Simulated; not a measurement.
# Zr4Ga6, PBE: a self-consistent calculation at fixed positions

Program: an electronic-structure code (development build), plane waves with its own PAW datasets. The cell is a slab in vacuum. It was generated, and needn't be a real material.

## Input

Lengths are in Å, energies in eV and positions fractional. Keys for the starting density, mixing and convergence are left out.

```yaml
crystal:
  lattice:
    - [5.408514, 0.0, 0.0]
    - [0.934008, -6.925035, 0.0]
    - [0.0, 0.0, 13.934996]
  atoms:
    - { symbol: Zr, position: [0.834075, 0.211562, 0.149347] }
    - { symbol: Zr, position: [0.461106, 0.944849, 0.063744] }
    - { symbol: Zr, position: [0.997903, 0.703364, 0.113692] }
    - { symbol: Zr, position: [0.490512, 0.595327, 0.268409] }
    - { symbol: Ga, position: [0.377876, 0.203153, 0.277781] }
    - { symbol: Ga, position: [0.540103, 0.523879, 0.033688] }
    - { symbol: Ga, position: [0.018951, 0.458412, 0.29436] }
    - { symbol: Ga, position: [0.703269, 0.946021, 0.251112] }
    - { symbol: Ga, position: [0.214121, 0.937411, 0.252843] }
    - { symbol: Ga, position: [0.294571, 0.347574, 0.128273] }
kpoints:
  mp_grid: { grid: [4, 3, 1], shift: [0.0, 0.0, 0.0] }
magnetization:
  spin_polarized: false
scf:
  occupations: { method: fermi_dirac }
  lower_state_search: "off"
hamiltonian:
  pseudopotentials: { kind: paw }
  xc: pbe
basis:
  ecutwfc: 420
```

## Result

- Free energy: -39429.9042 eV per cell, -3942.9904 eV per atom (its zero depends on the PAW datasets)
- Energy extrapolated to zero smearing: -39429.7343 eV per cell
- Valence electrons: 126
- k-points at the start of the run: 7
- Spin: not polarised

Electrons near each atom are the smooth valence density's integral over a sphere (radii in Å: Zr 1.40, Ga 1.40). The spheres may overlap, only waves up to 11 Å⁻¹ are summed, and the values aren't ionic charges.

| Atom | Electrons |
|---|---|
| Zr 1 | 10.02 |
| Zr 2 | 9.88 |
| Zr 3 | 9.89 |
| Zr 4 | 9.94 |
| Ga 5 | 12.50 |
| Ga 6 | 11.98 |
| Ga 7 | 12.04 |
| Ga 8 | 12.35 |
| Ga 9 | 12.37 |
| Ga 10 | 12.44 |

Long-wave Fourier components of the smooth valence density, as its integral over the cell times exp(-iG·r), in electrons:

| h k l | d, Å | Re | Im |
|---|---|---|---|
| 0 0 1 | 13.935 | 40.0 | -94.9 |
| 0 0 2 | 6.968 | -39.6 | -31.1 |
| 0 1 0 | 6.925 | -3.90 | -4.94 |
| 0 1 1 | 6.202 | -12.1 | -1.03 |
| 0 1 -1 | 6.202 | 1.59 | 4.40 |
| 1 0 0 | 5.360 | -15.9 | -12.1 |
| 1 0 1 | 5.003 | -23.3 | 5.22 |
| 1 0 -1 | 5.003 | -0.64 | -5.36 |
| 0 1 2 | 4.912 | -14.7 | 6.91 |
| 0 1 -2 | 4.912 | -10.4 | 7.67 |
| 0 0 3 | 4.645 | 7.76 | 15.0 |
| 1 1 0 | 4.543 | -11.2 | 4.61 |
| 1 1 1 | 4.319 | 11.4 | 15.2 |
| 1 1 -1 | 4.319 | -0.70 | -11.2 |

This state isn't known to be the ground state.
